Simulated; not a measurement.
# GaTe, RPBE with spin-orbit coupling: a self-consistent calculation at fixed positions

Program: an electronic-structure code (development build), plane waves with its own PAW datasets. The cell is a known structure type with other elements put in, then strained and with its atoms displaced. It was generated, and needn't be a real material.

## Input

Lengths are in Å, energies in eV and positions fractional. Keys for the starting density, mixing and convergence are left out.

```yaml
crystal:
  lattice:
    - [0.035193, 2.98925, 3.084454]
    - [3.088465, -0.047444, 3.167091]
    - [3.080162, 3.063584, -0.039141]
  atoms:
    - { symbol: Ga, position: [0.001333, 0.911181, 0.07317] }
    - { symbol: Te, position: [0.244983, 0.230841, 0.263087] }
kpoints:
  mp_grid: { grid: [5, 5, 5], shift: [0.0, 0.5, 0.5] }
magnetization:
  noncollinear: true
  spin_orbit: true
scf:
  occupations: { method: fermi_dirac, width: 0.0344 }
hamiltonian:
  pseudopotentials: { kind: paw_fr }
  xc: rpbe
basis:
  ecutwfc: 420
```

## Result

- Free energy: -10779.8249 eV per cell, -5389.9125 eV per atom (its zero depends on the PAW datasets)
- Energy extrapolated to zero smearing: -10779.8204 eV per cell
- Valence electrons: 29
- k-points at the start of the run: 63
- Spin: spinor wavefunctions, with every site's spin moment under 0.01 μB

Electrons near each atom are the smooth valence density's integral over a sphere (radii in Å: Ga 1.40, Te 1.40). The spheres may overlap, only waves up to 11 Å⁻¹ are summed, and the values aren't ionic charges.

| Atom | Electrons |
|---|---|
| Ga 1 | 12.07 |
| Te 2 | 14.25 |

Long-wave Fourier components of the smooth valence density, as the integral over the cell of the density times exp(-iG·r), in electrons:

| h k l | d, Å | Re | Im |
|---|---|---|---|
| 0 1 0 | 3.616 | 9.70 | -5.54 |
| 0 0 1 | 3.604 | 7.99 | -15.2 |
| 1 1 1 | 3.544 | 9.04 | 11.6 |
| 1 0 0 | 3.490 | 10.1 | -10.7 |
| 1 1 0 | 3.143 | -1.71 | 3.37 |
| 0 1 1 | 3.066 | -0.43 | 0.55 |
| 1 0 1 | 3.048 | -1.34 | -3.66 |
| 0 1 -1 | 2.233 | 10.7 | 7.81 |
| 1 2 1 | 2.211 | 12.7 | 5.80 |
| 1 0 -1 | 2.179 | 13.3 | 4.00 |
| 1 1 2 | 2.172 | 13.5 | -2.76 |
| 1 -1 0 | 2.152 | 12.7 | -4.51 |
| 2 1 1 | 2.146 | 13.8 | 1.26 |
| 1 2 0 | 1.913 | 1.47 | 11.4 |

This state isn't known to be the ground state.
